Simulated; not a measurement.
# Au2I6Cs2, r2SCAN: a self-consistent calculation at fixed positions

Program: an electronic-structure code (development build), plane waves with its own PAW datasets. The cell is a known structure type with other elements put in, at an estimated volume, with no exact symmetry. It was generated, and needn't be a real material.

## Input

Lengths are in Å, energies in eV and positions fractional. Keys for the starting density, mixing and convergence are left out.

```yaml
crystal:
  lattice:
    - [-0.01387446, 8.00097968, -0.01003693]
    - [7.96672763, -0.01387446, 0.05413907]
    - [3.9369138, 4.00087699, -5.80796373]
  atoms:
    - { symbol: Au, position: [0.96865, 0.028484, 0.026096] }
    - { symbol: Au, position: [0.558588, 0.544078, 0.928236] }
    - { symbol: I, position: [0.223027, 0.220842, 0.011579] }
    - { symbol: I, position: [0.237637, 0.757986, 0.000663] }
    - { symbol: I, position: [0.738809, 0.754829, 0.081794] }
    - { symbol: I, position: [0.746697, 0.203175, 0.037681] }
    - { symbol: I, position: [0.715507, 0.703002, 0.574747] }
    - { symbol: I, position: [0.247498, 0.253852, 0.468666] }
    - { symbol: Cs, position: [0.755921, 0.204077, 0.531092] }
    - { symbol: Cs, position: [0.222214, 0.791433, 0.490323] }
kpoints:
  mp_grid: { grid: [3, 3, 3], shift: [0.5, 0.0, 0.0] }
magnetization:
  spin_polarized: false
scf:
  occupations: { method: fermi_dirac }
  lower_state_search: "off"
hamiltonian:
  pseudopotentials: { kind: paw }
  xc: r2scan
basis:
  ecutwfc: 500
```

## Result

- Free energy: -82869.6643 eV per cell, -8286.9664 eV per atom (its zero depends on the PAW datasets)
- Energy extrapolated to zero smearing: -82869.6591 eV per cell
- Valence electrons: 158
- k-points at the start of the run: 14
- Spin: not polarised

Electrons near each atom are the smooth valence density's integral over a sphere (radii in Å: Au 1.40, I 1.40, Cs 1.40). The spheres may overlap, only waves up to 11 Å⁻¹ are summed, and the values aren't ionic charges.

| Atom | Electrons |
|---|---|
| Au 1 | 18.28 |
| Au 2 | 18.30 |
| I 3 | 15.21 |
| I 4 | 15.07 |
| I 5 | 15.16 |
| I 6 | 15.40 |
| I 7 | 15.78 |
| I 8 | 15.11 |
| Cs 9 | 6.68 |
| Cs 10 | 6.69 |

Long-wave Fourier components of the smooth valence density, as the integral over the cell of the density times exp(-iG·r), in electrons:

| h k l | d, Å | Re | Im |
|---|---|---|---|
| 0 1 0 | 6.619 | 7.64 | 1.90 |
| 1 0 1 | 6.605 | 2.10 | -2.42 |
| 1 0 0 | 6.589 | 1.57 | 9.22 |
| 0 1 1 | 6.536 | 3.14 | -10.5 |
| 0 0 1 | 5.830 | 46.9 | -2.57 |
| 1 -1 0 | 5.655 | 49.1 | 6.61 |
| 1 1 1 | 5.636 | 50.2 | 1.65 |
| 1 -1 1 | 4.082 | 13.3 | 10.1 |
| 1 1 0 | 4.068 | 11.6 | -14.3 |
| 1 -1 -1 | 4.036 | 7.21 | 4.94 |
| 1 1 2 | 4.036 | 19.4 | 5.46 |
| 2 0 1 | 4.000 | 12.6 | 3.98 |
| 0 2 1 | 3.983 | 13.1 | -5.34 |
| 0 1 -1 | 3.512 | 14.6 | 12.0 |

This state isn't known to be the ground state.
